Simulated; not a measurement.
# Li2S2H2, PBE: a self-consistent calculation at fixed positions

Program: an electronic-structure code (development build), plane waves with its own PAW datasets. The cell is strained, with displaced atoms. It was generated, and needn't be a real material.

## Input

Lengths are in Å, energies in eV and positions fractional. Keys for the starting density, mixing and convergence are left out.

```yaml
crystal:
  lattice:
    - [-6.493454, -0.06537, -0.113848]
    - [0.021161, -2.705335, 2.647313]
    - [0.080814, 2.810643, 2.7546]
  atoms:
    - { symbol: Li, position: [0.499772, 0.499247, 0.503195] }
    - { symbol: Li, position: [0.000492, 0.496033, 0.49364] }
    - { symbol: S, position: [0.247383, 0.474027, 0.999884] }
    - { symbol: S, position: [0.75372, 0.995056, 0.481035] }
    - { symbol: H, position: [0.750562, 0.977437, 0.13285] }
    - { symbol: H, position: [0.250226, 0.130549, 0.984777] }
kpoints:
  mp_grid: { grid: [3, 5, 5], shift: [0.5, 0.0, 0.0] }
magnetization:
  spin_polarized: false
scf:
  occupations: { method: cold, width: 0.0167 }
  lower_state_search: "off"
hamiltonian:
  pseudopotentials: { kind: paw }
  xc: pbe
basis:
  ecutwfc: 420
```

## Result

- Free energy: -2249.8156 eV per cell, -374.9693 eV per atom (its zero depends on the PAW datasets)
- Energy extrapolated to zero smearing: -2249.8156 eV per cell
- Valence electrons: 20
- k-points at the start of the run: 38
- Spin: not polarised

Electrons near each atom are the smooth valence density's integral over a sphere (radii in Å: Li 1.40, S 1.32, H 0.66). The spheres may overlap, only waves up to 11 Å⁻¹ are summed, and the values aren't ionic charges.

| Atom | Electrons |
|---|---|
| Li 1 | 2.68 |
| Li 2 | 2.73 |
| S 3 | 5.57 |
| S 4 | 5.52 |
| H 5 | 0.73 |
| H 6 | 0.80 |

Long-wave Fourier components of the smooth valence density, as its integral over the cell times exp(-iG·r), in electrons:

| h k l | d, Å | Re | Im |
|---|---|---|---|
| 1 0 0 | 6.489 | 0.21 | -0.02 |
| 0 0 1 | 3.932 | -3.11 | -1.00 |
| 0 1 0 | 3.784 | -3.07 | -1.01 |
| 1 0 -1 | 3.425 | -1.02 | -6.66 |
| 1 0 1 | 3.305 | 0.93 | -6.57 |
| 1 -1 0 | 3.285 | 1.23 | 6.42 |
| 1 1 0 | 3.253 | -1.18 | 6.22 |
| 2 0 0 | 3.245 | -3.35 | 0.04 |
| 0 1 -1 | 2.756 | -0.36 | -0.14 |
| 0 1 1 | 2.698 | -0.02 | -1.42 |
| 1 1 -1 | 2.555 | -1.50 | -0.11 |
| 2 0 -1 | 2.554 | -4.15 | -0.72 |
| 1 -1 -1 | 2.524 | -0.03 | -0.11 |
| 1 -1 1 | 2.519 | 1.33 | 0.01 |

This state isn't known to be the ground state.
